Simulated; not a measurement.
# TlCoF4, PBE: a self-consistent calculation at fixed positions

Program: an electronic-structure code (development build), plane waves with its own PAW datasets. The cell is a known structure type with other elements put in, at an estimated volume. It was generated, and needn't be a real material.

## Input

Lengths are in Å, energies in eV and positions fractional. Keys for the starting density, mixing and convergence are left out.

```yaml
crystal:
  lattice:
    - [3.6204294, 0.0, 0.0]
    - [0.0, 3.6204294, 0.0]
    - [0.0, 0.0, 6.3884027]
  atoms:
    - { symbol: Tl, position: [0.0, 0.0, 0.0] }
    - { symbol: Co, position: [0.5, 0.5, 0.5] }
    - { symbol: F, position: [0.5, 0.0, 0.5] }
    - { symbol: F, position: [0.0, 0.5, 0.5] }
    - { symbol: F, position: [0.5, 0.5, 0.215] }
    - { symbol: F, position: [0.5, 0.5, 0.785] }
kpoints:
  mp_grid: { grid: [5, 5, 3], shift: [0.0, 0.0, 0.5] }
magnetization:
  spin_polarized: false
scf:
  occupations: { method: fermi_dirac, width: 0.0374 }
  lower_state_search: "off"
hamiltonian:
  pseudopotentials: { kind: paw }
  xc: pbe
basis:
  ecutwfc: 420
```

## Result

- Free energy: -19802.9441 eV per cell, -3300.4907 eV per atom (its zero depends on the PAW datasets)
- Energy extrapolated to zero smearing: -19802.9303 eV per cell
- Valence electrons: 58
- k-points at the start of the run: 12
- Spin: not polarised

Electrons near each atom are the smooth valence density's integral over a sphere (radii in Å: Tl 1.40, Co 1.39, F 0.96). The spheres may overlap, only waves up to 11 Å⁻¹ are summed, and the values aren't ionic charges.

| Atom | Electrons |
|---|---|
| Tl 1 | 11.10 |
| Co 2 | 18.46 |
| F 3 | 6.78 |
| F 4 | 6.78 |
| F 5 | 6.69 |
| F 6 | 6.69 |

Long-wave Fourier components of the smooth valence density, as its integral over the cell times exp(-iG·r), in electrons:

| h k l | d, Å | Re | Im |
|---|---|---|---|
| 0 0 1 | 6.388 | -15.0 | 0.00 |
| 0 1 0 | 3.620 | -17.1 | 0.00 |
| 1 0 0 | 3.620 | -17.1 | 0.00 |
| 0 0 2 | 3.194 | 21.1 | 0.00 |
| 0 1 1 | 3.150 | 17.4 | 0.00 |
| 0 1 -1 | 3.150 | 17.4 | 0.00 |
| 1 0 1 | 3.150 | 17.4 | 0.00 |
| 1 0 -1 | 3.150 | 17.4 | 0.00 |
| 1 1 0 | 2.560 | 17.1 | 0.00 |
| 1 -1 0 | 2.560 | 17.1 | 0.00 |
| 0 1 2 | 2.395 | 2.96 | 0.00 |
| 0 1 -2 | 2.395 | 2.96 | 0.00 |
| 1 0 2 | 2.395 | 2.96 | 0.00 |
| 1 0 -2 | 2.395 | 2.96 | 0.00 |

This state isn't known to be the ground state.
